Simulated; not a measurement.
# OLa, Hartree-Fock: a self-consistent calculation at fixed positions

Program: an electronic-structure code (development build), plane waves with its own PAW datasets. The cell is a known structure type with other elements put in, at an estimated volume. It was generated, and needn't be a real material.

## Input

Lengths are in Å, energies in eV and positions fractional. Keys for the starting density, mixing and convergence are left out.

```yaml
crystal:
  lattice:
    - [3.326563, 0.0, 0.0]
    - [0.0, 3.326563, 0.0]
    - [0.0, 0.0, 3.69267]
  atoms:
    - { symbol: O, position: [0.0, 0.0, 0.0] }
    - { symbol: La, position: [0.5, 0.5, 0.5] }
kpoints:
  mp_grid: { grid: [4, 4, 3], shift: [0, 0, 0] }
magnetization:
  spin_polarized: false
scf:
  occupations: { method: fermi_dirac }
hamiltonian:
  pseudopotentials: { kind: paw }
  xc: hf
basis:
  ecutwfc: 420
```

## Result

The hybrid ran on the mesh above. Its free energy and density were then corrected to a 5×5×5 mesh, by adding the change that a PBE run showed between the two meshes.

- Free energy: -6739.3727 eV per cell, -3369.6863 eV per atom (its zero depends on the PAW datasets)
- Valence electrons: 17
- k-points at the start of the run: 12
- Spin: not polarised

Electrons near each atom are the smooth valence density's integral over a sphere (radii in Å: O 0.95, La 1.40). The spheres may overlap, only waves up to 11 Å⁻¹ are summed, and the values aren't ionic charges.

| Atom | Electrons |
|---|---|
| O 1 | 5.63 |
| La 2 | 8.08 |

Long-wave Fourier components of the smooth valence density, as its integral over the cell times exp(-iG·r), in electrons:

| h k l | d, Å | Re | Im |
|---|---|---|---|
| 0 0 1 | 3.693 | -0.18 | 0.00 |
| 0 1 0 | 3.327 | 0.40 | 0.00 |
| 1 0 0 | 3.327 | 0.40 | 0.00 |
| 0 1 1 | 2.472 | 6.61 | 0.00 |
| 0 1 -1 | 2.472 | 6.61 | 0.00 |
| 1 0 1 | 2.472 | 6.61 | 0.00 |
| 1 0 -1 | 2.472 | 6.61 | 0.00 |
| 1 1 0 | 2.352 | 5.91 | 0.00 |
| 1 -1 0 | 2.352 | 5.91 | 0.00 |
| 1 1 1 | 1.984 | 1.65 | 0.00 |
| 1 1 -1 | 1.984 | 1.65 | 0.00 |
| 1 -1 1 | 1.984 | 1.65 | 0.00 |
| 1 -1 -1 | 1.984 | 1.65 | 0.00 |
| 0 0 2 | 1.846 | 3.69 | 0.00 |

A later search on this cell and these settings reached a lower state, so the state above isn't the ground state.
